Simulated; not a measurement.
# Ni2F6, r2SCAN +U: a self-consistent calculation at fixed positions

Program: an electronic-structure code (development build), plane waves with its own PAW datasets. The cell is a known structure type with other elements put in, at an estimated volume. It was generated, and needn't be a real material.

## Input

Lengths are in Å, energies in eV and positions fractional. Keys for the starting density, mixing and convergence are left out.

```yaml
crystal:
  lattice:
    - [3.79473048, 0.0, 0.0]
    - [0.0, 3.79473048, 0.0]
    - [0.0, 0.0, 7.58946097]
  atoms:
    - { symbol: Ni, position: [0.0, 0.0, 0.0], spin: 3.0 }
    - { symbol: Ni, position: [0.0, 0.0, 0.5], spin: 3.0 }
    - { symbol: F, position: [0.5, 0.0, 0.0] }
    - { symbol: F, position: [0.5, 0.0, 0.5] }
    - { symbol: F, position: [0.0, 0.5, 0.0] }
    - { symbol: F, position: [0.0, 0.5, 0.5] }
    - { symbol: F, position: [0.0, 0.0, 0.25] }
    - { symbol: F, position: [0.0, 0.0, 0.75] }
kpoints:
  mp_grid: { grid: [5, 5, 3], shift: [0.5, 0.5, 0.5] }
magnetization:
  spin_polarized: true
scf:
  occupations: { method: fermi_dirac }
hamiltonian:
  pseudopotentials: { kind: paw }
  xc: r2scan
  hubbard:
    projectors: all-electron-ortho-atomic
    sites: [{ species: Ni, l: d, u_eff: 3.5 }]
basis:
  ecutwfc: 500
```

## Result

- Free energy: -16544.2325 eV per cell, -2068.0291 eV per atom (its zero depends on the PAW datasets)
- Energy extrapolated to zero smearing: -16544.2094 eV per cell
- Valence electrons: 78
- k-points at the start of the run: 12
- Spin: collinear
- Total spin moment of the cell: about 2.0 μB

Electrons near each atom are the smooth valence density's integral over a sphere (radii in Å: Ni 1.38, F 0.96). The spheres may overlap, only waves up to 11 Å⁻¹ are summed, and the values aren't ionic charges. The spin moments are the program's own, from other spheres that don't overlap.

| Atom | Electrons | Spin moment, μB |
|---|---|---|
| Ni 1 | 18.15 | 1.30 |
| Ni 2 | 18.15 | 1.30 |
| F 3 | 6.71 | -0.12 |
| F 4 | 6.71 | -0.12 |
| F 5 | 6.71 | -0.12 |
| F 6 | 6.71 | -0.12 |
| F 7 | 6.71 | -0.12 |
| F 8 | 6.71 | -0.12 |

Long-wave Fourier components of the smooth valence density, as the integral over the cell of the density times exp(-iG·r), in electrons:

| h k l | d, Å | Re | Im |
|---|---|---|---|
| 0 0 2 | 3.795 | 40.9 | 0.00 |
| 0 1 0 | 3.795 | 40.9 | 0.00 |
| 1 0 0 | 3.795 | 40.9 | 0.00 |
| 0 1 2 | 2.683 | 14.8 | 0.00 |
| 0 1 -2 | 2.683 | 14.8 | 0.00 |
| 1 0 2 | 2.683 | 14.8 | 0.00 |
| 1 0 -2 | 2.683 | 14.8 | 0.00 |
| 1 1 0 | 2.683 | 14.8 | 0.00 |
| 1 -1 0 | 2.683 | 14.8 | 0.00 |
| 1 1 2 | 2.191 | -3.82 | 0.00 |
| 1 1 -2 | 2.191 | -3.82 | 0.00 |
| 1 -1 2 | 2.191 | -3.82 | 0.00 |
| 1 -1 -2 | 2.191 | -3.82 | 0.00 |
| 0 0 4 | 1.897 | 42.5 | 0.00 |

This state isn't known to be the ground state.
